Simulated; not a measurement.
# P4Cu2Y2C, PBE: a self-consistent calculation at fixed positions

Program: an electronic-structure code (development build), plane waves with its own PAW datasets. The cell is a crystal's, with a point defect. It was generated, and needn't be a real material.

## Input

Lengths are in Å, energies in eV and positions fractional. Keys for the starting density, mixing and convergence are left out.

```yaml
crystal:
  lattice:
    - [2.690181, 2.734848, 0.006379]
    - [2.668258, -2.71316, 0.01325]
    - [-0.035968, 0.012456, -9.937893]
  atoms:
    - { symbol: P, position: [0.240199, 0.248486, 0.99831] }
    - { symbol: P, position: [0.736987, 0.759015, 0.989738] }
    - { symbol: Cu, position: [0.210864, 0.254517, 0.507613], spin: 1.0 }
    - { symbol: Cu, position: [0.74158, 0.745053, 0.4912], spin: 1.0 }
    - { symbol: "Y", position: [0.236037, 0.744477, 0.75971] }
    - { symbol: "Y", position: [0.786045, 0.237147, 0.224859] }
    - { symbol: P, position: [0.267132, 0.723688, 0.336681] }
    - { symbol: P, position: [0.759472, 0.26122, 0.669538] }
    - { symbol: C, position: [0.315793, 0.841428, 0.086826] }
kpoints:
  mp_grid: { grid: [5, 5, 2], shift: [0.5, 0.5, 0.0] }
magnetization:
  spin_polarized: true
scf:
  occupations: { method: methfessel_paxton, width: 0.2431 }
hamiltonian:
  pseudopotentials: { kind: paw }
  xc: pbe
total_charge: -1
basis:
  ecutwfc: 420
```

## Result

- Free energy: -24211.1819 eV per cell, -2690.1313 eV per atom (its zero depends on the PAW datasets)
- Energy extrapolated to zero smearing: -24211.1765 eV per cell
- Valence electrons: 85
- k-points at the start of the run: 26
- Spin: collinear, with every site's spin moment under 0.01 μB

Electrons near each atom are the smooth valence density's integral over a sphere (radii in Å: P 1.39, Cu 1.40, Y 1.40, C 1.06). The spheres may overlap, only waves up to 11 Å⁻¹ are summed, and the values aren't ionic charges.

| Atom | Electrons |
|---|---|
| P 1 | 4.96 |
| P 2 | 4.81 |
| Cu 3 | 18.73 |
| Cu 4 | 18.71 |
| Y 5 | 9.02 |
| Y 6 | 9.00 |
| P 7 | 4.73 |
| P 8 | 4.73 |
| C 9 | 3.86 |

Long-wave Fourier components of the smooth valence density, as its integral over the cell times exp(-iG·r), in electrons:

| h k l | d, Å | Re | Im |
|---|---|---|---|
| 0 0 1 | 9.938 | -26.9 | -1.56 |
| 0 0 2 | 4.969 | 23.2 | -3.53 |
| 1 0 0 | 3.836 | 3.87 | -2.26 |
| 0 1 0 | 3.805 | 0.42 | 2.34 |
| 1 0 -1 | 3.583 | -11.8 | -2.17 |
| 1 0 1 | 3.574 | 4.51 | -1.60 |
| 0 1 -1 | 3.562 | 8.19 | 2.51 |
| 0 1 1 | 3.545 | -2.75 | -0.04 |
| 0 0 3 | 3.313 | -25.3 | -3.31 |
| 1 0 -2 | 3.041 | 0.42 | -0.14 |
| 1 0 2 | 3.031 | 1.09 | -0.60 |
| 0 1 -2 | 3.031 | 6.69 | 2.18 |
| 0 1 2 | 3.011 | -7.00 | -0.70 |
| 1 -1 0 | 2.724 | 16.1 | 5.60 |

This state isn't known to be the ground state.
